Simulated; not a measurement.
# NbRu3, PBE: a self-consistent calculation at fixed positions

Program: an electronic-structure code (development build), plane waves with its own PAW datasets. The cell is a known structure type with other elements put in, at an estimated volume. It was generated, and needn't be a real material.

## Input

Lengths are in Å, energies in eV and positions fractional. Keys for the starting density, mixing and convergence are left out.

```yaml
crystal:
  lattice:
    - [0.0, 3.77747919, 0.0]
    - [3.77747919, 0.0, 0.0]
    - [1.88873959, 1.88873959, -3.86617665]
  atoms:
    - { symbol: Nb, position: [0.0, 0.0, 0.0], spin: 1, spin_axis: [-0.1239, -0.3574, -0.9257] }
    - { symbol: Ru, position: [0.5, 0.5, 0.0], spin: 2, spin_axis: [0.57119, -0.19118, -0.79824] }
    - { symbol: Ru, position: [0.75, 0.25, 0.5], spin: 2, spin_axis: [0.93255, -0.35068, 0.08587] }
    - { symbol: Ru, position: [0.25, 0.75, 0.5], spin: 2, spin_axis: [-0.56014, -0.76811, 0.31024] }
kpoints:
  mp_grid: { grid: [5, 5, 5], shift: [0.0, 0.0, 0.0] }
magnetization:
  noncollinear: true
  spin_orbit: false
scf:
  occupations: { method: fermi_dirac }
hamiltonian:
  pseudopotentials: { kind: paw }
  xc: pbe
basis:
  ecutwfc: 420
```

## Result

- Free energy: -22188.4260 eV per cell, -5547.1065 eV per atom (its zero depends on the PAW datasets)
- Energy extrapolated to zero smearing: -22188.3489 eV per cell
- Valence electrons: 61
- k-points at the start of the run: 24
- Spin: spinor wavefunctions, with every site's spin moment under 0.01 μB

Electrons near each atom are the smooth valence density's integral over a sphere (radii in Å: Nb 1.40, Ru 1.40). The spheres may overlap, only waves up to 11 Å⁻¹ are summed, and the values aren't ionic charges.

| Atom | Electrons |
|---|---|
| Nb 1 | 11.80 |
| Ru 2 | 15.54 |
| Ru 3 | 15.54 |
| Ru 4 | 15.54 |

Long-wave Fourier components of the smooth valence density, as its integral over the cell times exp(-iG·r), in electrons:

| h k l | d, Å | Re | Im |
|---|---|---|---|
| 0 0 1 | 3.866 | -3.08 | 0.00 |
| 0 1 0 | 3.394 | -2.97 | 0.00 |
| 1 0 0 | 3.394 | -2.97 | 0.00 |
| 0 1 1 | 3.394 | -2.97 | 0.00 |
| 1 0 1 | 3.394 | -2.97 | 0.00 |
| 1 1 1 | 2.671 | -2.69 | 0.00 |
| 1 -1 0 | 2.671 | -2.69 | 0.00 |
| 1 -1 1 | 2.198 | 24.4 | 0.00 |
| 1 -1 -1 | 2.198 | 24.4 | 0.00 |
| 1 1 0 | 2.198 | 24.4 | 0.00 |
| 1 1 2 | 2.198 | 24.4 | 0.00 |
| 0 1 2 | 2.129 | -2.25 | 0.00 |
| 0 1 -1 | 2.129 | -2.25 | 0.00 |
| 1 0 2 | 2.129 | -2.25 | 0.00 |

This state isn't known to be the ground state.
